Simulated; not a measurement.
# Se7P2Ag6, r2SCAN: a self-consistent calculation at fixed positions

Program: an electronic-structure code (development build), plane waves with its own PAW datasets. The cell is a crystal's, with a point defect. It was generated, and needn't be a real material.

## Input

Lengths are in Å, energies in eV and positions fractional. Keys for the starting density, mixing and convergence are left out.

```yaml
crystal:
  lattice:
    - [7.855689, 0.028554, -0.040371]
    - [0.024733, 6.700084, 0.011888]
    - [-0.033493, 0.011386, 6.372827]
  atoms:
    - { symbol: Se, position: [0.49716, 0.356017, 0.13191] }
    - { symbol: Se, position: [0.257565, 0.133157, 0.633425] }
    - { symbol: Se, position: [0.244809, 0.863001, 0.134214] }
    - { symbol: Se, position: [0.745239, 0.134117, 0.630944] }
    - { symbol: Se, position: [0.756728, 0.867391, 0.127644] }
    - { symbol: P, position: [0.497031, 0.668088, 0.986736] }
    - { symbol: P, position: [0.001459, 0.329173, 0.493652] }
    - { symbol: Ag, position: [0.50016, 0.350144, 0.496908] }
    - { symbol: Ag, position: [0.997568, 0.645424, 0.999868] }
    - { symbol: Se, position: [0.499154, 0.684131, 0.653437] }
    - { symbol: Se, position: [0.001539, 0.311886, 0.156158] }
    - { symbol: Ag, position: [0.251595, 0.170393, 0.982386] }
    - { symbol: Ag, position: [0.248161, 0.824015, 0.492563] }
    - { symbol: Ag, position: [0.74945, 0.174711, 0.981366] }
    - { symbol: Ag, position: [0.750821, 0.833833, 0.489418] }
kpoints:
  mp_grid: { grid: [3, 3, 3], shift: [0.0, 0.0, 0.0] }
magnetization:
  spin_polarized: false
scf:
  occupations: { method: gaussian, width: 0.0167 }
  lower_state_search: "off"
hamiltonian:
  pseudopotentials: { kind: paw }
  xc: r2scan
basis:
  ecutwfc: 500
```

## Result

- Free energy: -85483.3545 eV per cell, -5698.8903 eV per atom (its zero depends on the PAW datasets)
- Energy extrapolated to zero smearing: -85483.3545 eV per cell
- Valence electrons: 236
- k-points at the start of the run: 14
- Spin: not polarised

Electrons near each atom are the smooth valence density's integral over a sphere (radii in Å: Se 1.40, P 1.39, Ag 1.40). The spheres may overlap, only waves up to 11 Å⁻¹ are summed, and the values aren't ionic charges.

| Atom | Electrons |
|---|---|
| Se 1 | 15.34 |
| Se 2 | 15.46 |
| Se 3 | 15.35 |
| Se 4 | 15.51 |
| Se 5 | 15.36 |
| P 6 | 4.65 |
| P 7 | 4.41 |
| Ag 8 | 18.35 |
| Ag 9 | 18.11 |
| Se 10 | 15.49 |
| Se 11 | 15.45 |
| Ag 12 | 18.60 |
| Ag 13 | 18.44 |
| Ag 14 | 18.60 |
| Ag 15 | 18.44 |

Long-wave Fourier components of the smooth valence density, as its integral over the cell times exp(-iG·r), in electrons:

| h k l | d, Å | Re | Im |
|---|---|---|---|
| 1 0 0 | 7.855 | -14.9 | -0.31 |
| 0 1 0 | 6.700 | 26.5 | -12.1 |
| 0 0 1 | 6.372 | 9.56 | -8.87 |
| 1 1 0 | 5.116 | 9.09 | 8.45 |
| 1 -1 0 | 5.079 | 7.89 | -6.77 |
| 1 0 -1 | 4.974 | 33.0 | 14.4 |
| 1 0 1 | 4.924 | 32.4 | -13.8 |
| 0 1 1 | 4.626 | -0.49 | -11.4 |
| 0 1 -1 | 4.609 | -11.5 | -25.5 |
| 1 1 -1 | 3.997 | -23.6 | 4.15 |
| 1 -1 -1 | 3.990 | -6.92 | -8.77 |
| 1 1 1 | 3.982 | -7.95 | 7.40 |
| 1 -1 1 | 3.954 | -20.9 | -5.98 |
| 2 0 0 | 3.928 | -36.9 | 1.51 |

This state isn't known to be the ground state.
